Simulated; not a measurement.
# Ni4Si4La2, r2SCAN: a self-consistent calculation at fixed positions

Program: an electronic-structure code (development build), plane waves with its own PAW datasets. The cell is a known structure type with other elements put in, then strained and with its atoms displaced. It was generated, and needn't be a real material.

## Input

Lengths are in Å, energies in eV and positions fractional. Keys for the starting density, mixing and convergence are left out.

```yaml
crystal:
  lattice:
    - [3.319709, 2.750621, 0.023888]
    - [3.226615, -2.637517, 0.072273]
    - [-0.167617, 0.102467, -10.884087]
  atoms:
    - { symbol: Ni, position: [0.173872, 0.178157, 0.997457] }
    - { symbol: Ni, position: [0.826297, 0.826686, 0.528259] }
    - { symbol: Ni, position: [0.81169, 0.784828, 0.995659] }
    - { symbol: Ni, position: [0.193147, 0.244024, 0.463633] }
    - { symbol: Si, position: [0.358123, 0.651361, 0.441789] }
    - { symbol: Si, position: [0.657091, 0.255101, 0.923843] }
    - { symbol: Si, position: [0.659343, 0.289371, 0.561308] }
    - { symbol: Si, position: [0.392485, 0.67589, 0.08886] }
    - { symbol: La, position: [0.196538, 0.791986, 0.713498] }
    - { symbol: La, position: [0.787276, 0.244552, 0.258462] }
kpoints:
  mp_grid: { grid: [4, 5, 2], shift: [0.5, 0.5, 0.0] }
magnetization:
  spin_polarized: false
scf:
  occupations: { method: fermi_dirac }
  lower_state_search: "off"
hamiltonian:
  pseudopotentials: { kind: paw }
  xc: r2scan
basis:
  ecutwfc: 500
```

## Result

- Free energy: -38470.4099 eV per cell, -3847.0410 eV per atom (its zero depends on the PAW datasets)
- Energy extrapolated to zero smearing: -38470.3079 eV per cell
- Valence electrons: 110
- k-points at the start of the run: 20
- Spin: not polarised

Electrons near each atom are the smooth valence density's integral over a sphere (radii in Å: Ni 1.38, Si 1.40, La 1.40). The spheres may overlap, only waves up to 11 Å⁻¹ are summed, and the values aren't ionic charges.

| Atom | Electrons |
|---|---|
| Ni 1 | 17.83 |
| Ni 2 | 18.26 |
| Ni 3 | 17.96 |
| Ni 4 | 18.20 |
| Si 5 | 4.07 |
| Si 6 | 3.59 |
| Si 7 | 4.17 |
| Si 8 | 3.45 |
| La 9 | 8.20 |
| La 10 | 8.18 |

Long-wave Fourier components of the smooth valence density, as its integral over the cell times exp(-iG·r), in electrons:

| h k l | d, Å | Re | Im |
|---|---|---|---|
| 0 0 1 | 10.879 | -2.54 | -0.56 |
| 0 0 2 | 5.439 | 55.3 | 0.03 |
| 1 0 0 | 4.231 | 23.7 | 0.59 |
| 0 1 0 | 4.088 | 16.8 | -1.33 |
| 1 0 -1 | 3.949 | -2.53 | 1.23 |
| 1 0 1 | 3.937 | 2.61 | 3.67 |
| 0 1 -1 | 3.870 | 16.9 | -1.50 |
| 0 1 1 | 3.785 | -11.0 | 4.99 |
| 0 0 3 | 3.626 | 8.12 | 1.29 |
| 1 0 -2 | 3.347 | 10.7 | 0.03 |
| 1 0 2 | 3.332 | 25.7 | 0.31 |
| 0 1 -2 | 3.322 | 0.21 | 2.37 |
| 1 1 0 | 3.271 | -27.2 | 2.90 |
| 0 1 2 | 3.216 | 26.8 | -1.69 |

This state isn't known to be the ground state.
